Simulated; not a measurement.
# Bi2Pd4O8Li2DyTe, PBE: a self-consistent calculation at fixed positions

Program: an electronic-structure code (development build), plane waves with its own PAW datasets. The cell is a stack of two films. It was generated, and needn't be a real material.

## Input

Lengths are in Å, energies in eV and positions fractional. Keys for the starting density, mixing and convergence are left out.

```yaml
crystal:
  lattice:
    - [4.354513, 0.015032, -0.027941]
    - [0.022562, 6.357876, 0.047913]
    - [-0.065893, 0.075284, 10.182621]
  atoms:
    - { symbol: Bi, position: [0.050718, 0.872511, 0.062717] }
    - { symbol: Bi, position: [0.035304, 0.36276, 0.437492] }
    - { symbol: Pd, position: [0.560478, 0.587859, 0.631957] }
    - { symbol: Pd, position: [0.586232, 0.106622, 0.615489] }
    - { symbol: Pd, position: [0.534005, 0.113993, 0.249394] }
    - { symbol: Pd, position: [0.551691, 0.604415, 0.262547] }
    - { symbol: O, position: [0.766102, 0.837603, 0.608826] }
    - { symbol: O, position: [0.80025, 0.149089, 0.092607] }
    - { symbol: O, position: [0.779654, 0.832195, 0.280769] }
    - { symbol: O, position: [0.750295, 0.574333, 0.078071] }
    - { symbol: O, position: [0.290052, 0.360677, 0.627504] }
    - { symbol: O, position: [0.296639, 0.628636, 0.437551] }
    - { symbol: O, position: [0.338146, 0.34597, 0.235123] }
    - { symbol: O, position: [0.331502, 0.080921, 0.432005] }
    - { symbol: Li, position: [0.098912, 0.387513, 0.081398] }
    - { symbol: Li, position: [0.041241, 0.872551, 0.446188] }
    - { symbol: Dy, position: [0.784235, 0.233386, 0.868762] }
    - { symbol: Te, position: [0.733208, 0.755945, 0.874823] }
kpoints:
  mp_grid: { grid: [4, 3, 2], shift: [0.5, 0.0, 0.5] }
magnetization:
  spin_polarized: false
scf:
  occupations: { method: fermi_dirac }
  lower_state_search: "off"
hamiltonian:
  pseudopotentials: { kind: paw }
  xc: pbe
basis:
  ecutwfc: 420
```

## Result

- Free energy: -75205.6450 eV per cell, -4178.0914 eV per atom (its zero depends on the PAW datasets)
- Energy extrapolated to zero smearing: -75205.1486 eV per cell
- Valence electrons: 192
- k-points at the start of the run: 12
- Spin: not polarised

Electrons near each atom are the smooth valence density's integral over a sphere (radii in Å: Bi 1.40, Pd 1.40, O 0.95, Li 1.40, Dy 1.40, Te 1.40). The spheres may overlap, only waves up to 11 Å⁻¹ are summed, and the values aren't ionic charges.

| Atom | Electrons |
|---|---|
| Bi 1 | 13.02 |
| Bi 2 | 12.91 |
| Pd 3 | 17.78 |
| Pd 4 | 17.54 |
| Pd 5 | 18.13 |
| Pd 6 | 18.02 |
| O 7 | 5.72 |
| O 8 | 5.71 |
| O 9 | 5.74 |
| O 10 | 5.59 |
| O 11 | 5.70 |
| O 12 | 5.66 |
| O 13 | 5.92 |
| O 14 | 5.64 |
| Li 15 | 3.56 |
| Li 16 | 3.74 |
| Dy 17 | 17.92 |
| Te 18 | 14.29 |

Long-wave Fourier components of the smooth valence density, as its integral over the cell times exp(-iG·r), in electrons:

| h k l | d, Å | Re | Im |
|---|---|---|---|
| 0 0 1 | 10.181 | -12.5 | -13.0 |
| 0 1 0 | 6.357 | -0.56 | -6.01 |
| 0 1 1 | 5.429 | 12.4 | 7.68 |
| 0 1 -1 | 5.356 | 9.21 | 6.85 |
| 0 0 2 | 5.091 | -8.57 | -10.6 |
| 1 0 0 | 4.354 | -31.7 | 41.6 |
| 1 0 -1 | 4.022 | 44.9 | 19.3 |
| 0 1 2 | 4.003 | 7.53 | 0.19 |
| 1 0 1 | 3.985 | 3.42 | 26.3 |
| 0 1 -2 | 3.945 | -0.40 | 3.98 |
| 1 1 0 | 3.604 | -2.96 | 9.95 |
| 1 -1 0 | 3.580 | 13.0 | 9.39 |
| 1 1 -1 | 3.400 | 15.2 | -8.18 |
| 1 -1 -1 | 3.398 | 7.12 | -6.75 |

This state isn't known to be the ground state.
